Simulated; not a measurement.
# La2Fe2As2O2, a composed functional: a self-consistent calculation at fixed positions

Program: an electronic-structure code (development build), plane waves with its own PAW datasets. The cell is a slab in vacuum. It was generated, and needn't be a real material.

## Input

Lengths are in Å, energies in eV and positions fractional. Keys for the starting density, mixing and convergence are left out.

```yaml
crystal:
  lattice:
    - [4.080725, 0.0, 0.0]
    - [-0.094416, -8.839831, 0.0]
    - [0.0, 0.0, 19.14271834]
  atoms:
    - { symbol: La, position: [0.302573, 0.155406, 0.55596693] }
    - { symbol: La, position: [0.744773, 0.841606, 0.44493034] }
    - { symbol: Fe, position: [0.76828, 0.534984, 0.54384895], spin: 4.0 }
    - { symbol: Fe, position: [0.251059, 0.5062, 0.4459111], spin: -4.0 }
    - { symbol: As, position: [0.238006, 0.699085, 0.54728909] }
    - { symbol: As, position: [0.773012, 0.353007, 0.44403307] }
    - { symbol: O, position: [0.796499, 0.029133, 0.5526421] }
    - { symbol: O, position: [0.271652, 0.99289, 0.44800173] }
kpoints:
  mp_grid: { grid: [5, 2, 1], shift: [0.0, 0.0, 0.0] }
magnetization:
  spin_polarized: true
scf:
  occupations: { method: fermi_dirac, width: 0.0562 }
hamiltonian:
  pseudopotentials: { kind: paw }
  xc: { exchange: { b88: 0.66, pbe: 0.34 }, correlation: lyp }
efield:
  axis: 3
  dipole_correction: true
basis:
  ecutwfc: 420
```

## Result

- Free energy: -32361.8711 eV per cell, -4045.2339 eV per atom (its zero depends on the PAW datasets)
- Energy extrapolated to zero smearing: -32361.8679 eV per cell
- Valence electrons: 96
- k-points at the start of the run: 6
- Spin: collinear
- Total spin moment of the cell: about 0.0 μB

Electrons near each atom are the smooth valence density's integral over a sphere (radii in Å: La 1.40, Fe 1.40, As 1.40, O 0.95). The spheres may overlap, only waves up to 11 Å⁻¹ are summed, and the values aren't ionic charges. The spin moments are the program's own, from other spheres that don't overlap.

| Atom | Electrons | Spin moment, μB |
|---|---|---|
| La 1 | 8.19 | 0.00 |
| La 2 | 8.17 | 0.00 |
| Fe 3 | 15.36 | 2.62 |
| Fe 4 | 15.37 | -2.63 |
| As 5 | 14.11 | -0.01 |
| As 6 | 14.09 | 0.01 |
| O 7 | 5.61 | 0.00 |
| O 8 | 5.58 | 0.01 |

Long-wave Fourier components of the smooth valence density, as the integral over the cell of the density times exp(-iG·r), in electrons:

| h k l | d, Å | Re | Im |
|---|---|---|---|
| 0 0 1 | 19.143 | -89.7 | -1.67 |
| 0 0 2 | 9.571 | 72.3 | 2.76 |
| 0 1 0 | 8.840 | -21.1 | 5.40 |
| 0 1 1 | 8.025 | 17.0 | -2.61 |
| 0 1 -1 | 8.025 | 23.2 | -8.06 |
| 0 1 2 | 6.494 | -11.1 | 0.37 |
| 0 1 -2 | 6.494 | -23.2 | 9.86 |
| 0 0 3 | 6.381 | -47.9 | -2.86 |
| 0 1 3 | 5.174 | 4.11 | 0.87 |
| 0 1 -3 | 5.174 | 21.4 | -10.3 |
| 0 0 4 | 4.786 | 21.3 | 1.89 |
| 0 2 0 | 4.420 | 17.9 | -3.93 |
| 0 2 1 | 4.307 | -4.98 | 1.03 |
| 0 2 -1 | 4.307 | -29.0 | 6.81 |

This state isn't known to be the ground state.
